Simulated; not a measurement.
# Co2Sb2S2, r2SCAN: a self-consistent calculation at fixed positions

Program: an electronic-structure code (development build), plane waves with its own PAW datasets. The cell is strained, with displaced atoms. It was generated, and needn't be a real material.

## Input

Lengths are in Å, energies in eV and positions fractional. Keys for the starting density, mixing and convergence are left out.

```yaml
crystal:
  lattice:
    - [4.99953, 0.078211, 0.016662]
    - [0.093924, 6.087958, 0.084841]
    - [0.012337, 0.052308, 3.537417]
  atoms:
    - { symbol: Co, position: [0.27882, 0.004712, 0.016297] }
    - { symbol: Co, position: [0.697973, 0.483009, 0.501574] }
    - { symbol: Sb, position: [0.0296, 0.400966, 0.971805] }
    - { symbol: Sb, position: [0.965135, 0.864196, 0.485035] }
    - { symbol: S, position: [0.466223, 0.648764, 0.019287] }
    - { symbol: S, position: [0.575585, 0.132245, 0.537566] }
kpoints:
  mp_grid: { grid: [4, 3, 5], shift: [0.0, 0.0, 0.5] }
magnetization:
  spin_polarized: true
scf:
  occupations: { method: fermi_dirac, width: 0.0126 }
hamiltonian:
  pseudopotentials: { kind: paw }
  xc: r2scan
basis:
  ecutwfc: 500
```

## Result

- Free energy: -25074.1764 eV per cell, -4179.0294 eV per atom (its zero depends on the PAW datasets)
- Energy extrapolated to zero smearing: -25074.1759 eV per cell
- Valence electrons: 76
- k-points at the start of the run: 31
- Spin: collinear
- Total spin moment of the cell: about 0.2 μB

Electrons near each atom are the smooth valence density's integral over a sphere (radii in Å: Co 1.39, Sb 1.40, S 1.32). The spheres may overlap, only waves up to 11 Å⁻¹ are summed, and the values aren't ionic charges. The spin moments are the program's own, from other spheres that don't overlap.

| Atom | Electrons | Spin moment, μB |
|---|---|---|
| Co 1 | 16.82 | 0.12 |
| Co 2 | 17.12 | 0.13 |
| Sb 3 | 13.16 | -0.01 |
| Sb 4 | 13.15 | -0.01 |
| S 5 | 5.41 | 0.01 |
| S 6 | 5.42 | 0.01 |

Long-wave Fourier components of the smooth valence density, as the integral over the cell of the density times exp(-iG·r), in electrons:

| h k l | d, Å | Re | Im |
|---|---|---|---|
| 0 1 0 | 6.084 | -1.50 | 0.34 |
| 1 0 0 | 4.998 | 7.67 | 0.92 |
| 1 1 0 | 3.922 | 0.25 | -20.8 |
| 1 -1 0 | 3.804 | 0.28 | -24.2 |
| 0 0 1 | 3.536 | -0.10 | -0.08 |
| 0 1 1 | 3.096 | 11.2 | -9.56 |
| 0 2 0 | 3.042 | 25.8 | 14.1 |
| 0 1 -1 | 3.020 | 6.84 | -4.22 |
| 1 0 1 | 2.895 | 0.21 | -28.2 |
| 1 0 -1 | 2.878 | 2.71 | -29.5 |
| 1 1 1 | 2.657 | -16.6 | -15.8 |
| 1 2 0 | 2.635 | -6.34 | 16.7 |
| 1 -1 -1 | 2.607 | -11.0 | 14.4 |
| 1 1 -1 | 2.596 | -15.5 | -12.2 |

This state isn't known to be the ground state.
